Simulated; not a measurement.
# Hg8I4O4, PBE: a self-consistent calculation at fixed positions

Program: an electronic-structure code (development build), plane waves with its own PAW datasets. The cell is a crystal's, with a point defect. It was generated, and needn't be a real material.

## Input

Lengths are in Å, energies in eV and positions fractional. Keys for the starting density, mixing and convergence are left out.

```yaml
crystal:
  lattice:
    - [0.0139, 6.974688, 0.008439]
    - [8.748178, -3.469819, -0.015215]
    - [1.349665, -0.00525, -6.571387]
  atoms:
    - { symbol: Hg, position: [0.748586, 0.846749, 0.765189] }
    - { symbol: I, position: [0.906488, 0.158577, 0.746032] }
    - { symbol: Hg, position: [0.217719, 0.136232, 0.230877] }
    - { symbol: Hg, position: [0.120988, 0.892603, 0.260401] }
    - { symbol: Hg, position: [0.311195, 0.479544, 0.78815] }
    - { symbol: Hg, position: [0.883733, 0.521936, 0.668689] }
    - { symbol: Hg, position: [0.677744, 0.515904, 0.209154] }
    - { symbol: Hg, position: [0.144329, 0.472077, 0.276313] }
    - { symbol: I, position: [0.467568, 0.250292, 0.679731] }
    - { symbol: Hg, position: [0.204807, 0.756426, 0.83611] }
    - { symbol: I, position: [0.544314, 0.780123, 0.347253] }
    - { symbol: I, position: [0.782592, 0.24567, 0.161728] }
    - { symbol: O, position: [0.66157, 0.602811, 0.849958] }
    - { symbol: O, position: [0.085172, 0.40339, 0.648984] }
    - { symbol: O, position: [0.340136, 0.388628, 0.171441] }
    - { symbol: O, position: [0.935463, 0.621548, 0.32964] }
kpoints:
  mp_grid: { grid: [3, 2, 3], shift: [0.5, 0.5, 0.5] }
magnetization:
  spin_polarized: false
scf:
  occupations: { method: fermi_dirac }
  lower_state_search: "off"
hamiltonian:
  pseudopotentials: { kind: paw }
  xc: pbe
basis:
  ecutwfc: 420
```

## Result

- Free energy: -142816.4429 eV per cell, -8926.0277 eV per atom (its zero depends on the PAW datasets)
- Energy extrapolated to zero smearing: -142816.4318 eV per cell
- Valence electrons: 252
- k-points at the start of the run: 9
- Spin: not polarised

Electrons near each atom are the smooth valence density's integral over a sphere (radii in Å: Hg 1.40, I 1.40, O 0.95). The spheres may overlap, only waves up to 11 Å⁻¹ are summed, and the values aren't ionic charges.

| Atom | Electrons |
|---|---|
| Hg 1 | 18.60 |
| I 2 | 15.13 |
| Hg 3 | 19.06 |
| Hg 4 | 19.01 |
| Hg 5 | 18.92 |
| Hg 6 | 18.58 |
| Hg 7 | 18.68 |
| Hg 8 | 18.64 |
| I 9 | 15.10 |
| Hg 10 | 18.50 |
| I 11 | 15.06 |
| I 12 | 15.10 |
| O 13 | 5.51 |
| O 14 | 5.80 |
| O 15 | 5.61 |
| O 16 | 5.59 |

Long-wave Fourier components of the smooth valence density, as the integral over the cell of the density times exp(-iG·r), in electrons:

| h k l | d, Å | Re | Im |
|---|---|---|---|
| 0 1 0 | 8.574 | -41.8 | 1.48 |
| 0 0 1 | 6.570 | 1.42 | -1.68 |
| 1 0 0 | 6.471 | 21.4 | -8.11 |
| 1 -1 0 | 6.451 | 9.57 | -1.05 |
| 0 1 1 | 5.814 | -4.78 | -8.89 |
| 1 -1 -1 | 4.795 | 28.3 | 6.46 |
| 1 0 1 | 4.791 | -20.0 | -6.23 |
| 0 1 -1 | 4.769 | 10.2 | 5.23 |
| 1 0 -1 | 4.448 | 14.4 | -1.29 |
| 1 -1 1 | 4.432 | -19.3 | -5.97 |
| 1 1 0 | 4.431 | -1.79 | -3.89 |
| 1 -2 0 | 4.411 | 9.16 | -1.82 |
| 0 2 0 | 4.287 | 1.68 | 9.61 |
| 0 2 1 | 3.978 | -3.81 | -18.5 |

This state isn't known to be the ground state.
